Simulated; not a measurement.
# Bi2AuBa2, LDA with spin-orbit coupling: a self-consistent calculation at fixed positions

Program: an electronic-structure code (development build), plane waves with its own PAW datasets. The cell is a crystal's, with a point defect. It was generated, and needn't be a real material.

## Input

Lengths are in Å, energies in eV and positions fractional. Keys for the starting density, mixing and convergence are left out.

```yaml
crystal:
  lattice:
    - [2.436887, 4.25074, -0.021573]
    - [-2.536674, 4.308352, 0.001628]
    - [-0.043881, -0.02178, 9.319469]
  atoms:
    - { symbol: Bi, position: [0.298631, 0.374661, 0.786927] }
    - { symbol: Bi, position: [0.71776, 0.638824, 0.254084] }
    - { symbol: Au, position: [0.896405, 0.060328, 0.981768] }
    - { symbol: Ba, position: [0.389743, 0.309988, 0.291956] }
    - { symbol: Ba, position: [0.641732, 0.676495, 0.724921] }
kpoints:
  mp_grid: { grid: [4, 4, 2], shift: [0.5, 0.0, 0.5] }
magnetization:
  noncollinear: true
  spin_orbit: true
scf:
  occupations: { method: fermi_dirac, width: 0.0234 }
hamiltonian:
  pseudopotentials: { kind: paw_fr }
  xc: lda
basis:
  ecutwfc: 420
```

## Result

- Free energy: -48719.1115 eV per cell, -9743.8223 eV per atom (its zero depends on the PAW datasets)
- Energy extrapolated to zero smearing: -48719.1089 eV per cell
- Valence electrons: 69
- k-points at the start of the run: 16
- Spin: spinor wavefunctions, with every site's spin moment under 0.01 μB

Electrons near each atom are the smooth valence density's integral over a sphere (radii in Å: Bi 1.40, Au 1.40, Ba 1.40). The spheres may overlap, only waves up to 11 Å⁻¹ are summed, and the values aren't ionic charges.

| Atom | Electrons |
|---|---|
| Bi 1 | 13.12 |
| Bi 2 | 13.15 |
| Au 3 | 17.62 |
| Ba 4 | 7.55 |
| Ba 5 | 7.53 |

Long-wave Fourier components of the smooth valence density, as its integral over the cell times exp(-iG·r), in electrons:

| h k l | d, Å | Re | Im |
|---|---|---|---|
| 0 0 1 | 9.319 | 17.2 | 1.86 |
| 0 0 2 | 4.660 | -17.6 | 10.4 |
| 0 1 0 | 4.343 | -5.32 | -5.09 |
| 1 1 0 | 4.279 | -1.37 | 5.29 |
| 1 0 0 | 4.256 | -1.28 | 10.1 |
| 0 1 1 | 3.946 | 18.9 | -5.96 |
| 0 1 -1 | 3.928 | 6.20 | -7.19 |
| 1 1 -1 | 3.896 | 21.3 | 2.79 |
| 1 0 -1 | 3.887 | 0.73 | 5.30 |
| 1 1 1 | 3.881 | 5.45 | 8.17 |
| 1 0 1 | 3.856 | 23.2 | 7.25 |
| 0 1 2 | 3.186 | 30.9 | -6.26 |
| 0 1 -2 | 3.168 | 18.4 | -5.16 |
| 1 0 -2 | 3.159 | 14.6 | 5.15 |

This state isn't known to be the ground state.
